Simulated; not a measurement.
# Mn8Ti4, PBE: a self-consistent calculation at fixed positions

Program: an electronic-structure code (development build), plane waves with its own PAW datasets. The cell is strained, with displaced atoms. It was generated, and needn't be a real material.

## Input

Lengths are in Å, energies in eV and positions fractional. Keys for the starting density, mixing and convergence are left out.

```yaml
crystal:
  lattice:
    - [2.479055, 4.197575, 0.062457]
    - [-2.425354, 4.16657, -0.003784]
    - [0.108774, 0.055626, 8.07418]
  atoms:
    - { symbol: Mn, position: [0.797871, 0.819577, 0.249361] }
    - { symbol: Mn, position: [0.209771, 0.62235, 0.745263] }
    - { symbol: Mn, position: [0.317067, 0.853067, 0.247168] }
    - { symbol: Mn, position: [0.158567, 0.155986, 0.755679] }
    - { symbol: Mn, position: [0.824354, 0.338138, 0.250596] }
    - { symbol: Mn, position: [0.631762, 0.188173, 0.7482] }
    - { symbol: Mn, position: [0.023756, 0.982731, 0.008575] }
    - { symbol: Mn, position: [0.981965, 0.028613, 0.503417] }
    - { symbol: Ti, position: [0.335144, 0.296601, 0.440147] }
    - { symbol: Ti, position: [0.657774, 0.667444, 0.912182] }
    - { symbol: Ti, position: [0.359952, 0.341239, 0.067746] }
    - { symbol: Ti, position: [0.653035, 0.686397, 0.566663] }
kpoints:
  mp_grid: { grid: [4, 4, 3], shift: [0.5, 0.5, 0.5] }
magnetization:
  spin_polarized: false
scf:
  occupations: { method: fermi_dirac }
  lower_state_search: "off"
hamiltonian:
  pseudopotentials: { kind: paw }
  xc: pbe
basis:
  ecutwfc: 420
```

## Result

- Free energy: -41191.4371 eV per cell, -3432.6198 eV per atom (its zero depends on the PAW datasets)
- Energy extrapolated to zero smearing: -41191.1610 eV per cell
- Valence electrons: 168
- k-points at the start of the run: 24
- Spin: not polarised

Electrons near each atom are the smooth valence density's integral over a sphere (radii in Å: Mn 1.40, Ti 1.40). The spheres may overlap, only waves up to 11 Å⁻¹ are summed, and the values aren't ionic charges.

| Atom | Electrons |
|---|---|
| Mn 1 | 14.95 |
| Mn 2 | 15.10 |
| Mn 3 | 15.03 |
| Mn 4 | 15.02 |
| Mn 5 | 14.98 |
| Mn 6 | 15.14 |
| Mn 7 | 14.86 |
| Mn 8 | 14.86 |
| Ti 9 | 10.91 |
| Ti 10 | 10.90 |
| Ti 11 | 10.85 |
| Ti 12 | 10.91 |

Long-wave Fourier components of the smooth valence density, as its integral over the cell times exp(-iG·r), in electrons:

| h k l | d, Å | Re | Im |
|---|---|---|---|
| 0 0 1 | 8.071 | -0.74 | 1.20 |
| 1 0 0 | 4.253 | 9.38 | -1.89 |
| 0 1 0 | 4.207 | 17.6 | -3.51 |
| 1 1 0 | 4.181 | 16.4 | -4.23 |
| 0 0 2 | 4.036 | -26.2 | -1.67 |
| 1 0 1 | 3.810 | 11.2 | -6.47 |
| 0 1 -1 | 3.755 | -11.4 | 7.86 |
| 1 1 1 | 3.734 | -6.36 | 3.06 |
| 1 0 -1 | 3.716 | -11.8 | 0.72 |
| 0 1 1 | 3.706 | 7.75 | -1.11 |
| 1 1 -1 | 3.692 | 13.4 | -0.91 |
| 1 0 2 | 2.973 | 4.39 | -1.02 |
| 0 1 -2 | 2.936 | 4.62 | 0.33 |
| 1 1 2 | 2.924 | 7.29 | -1.71 |

This state isn't known to be the ground state.
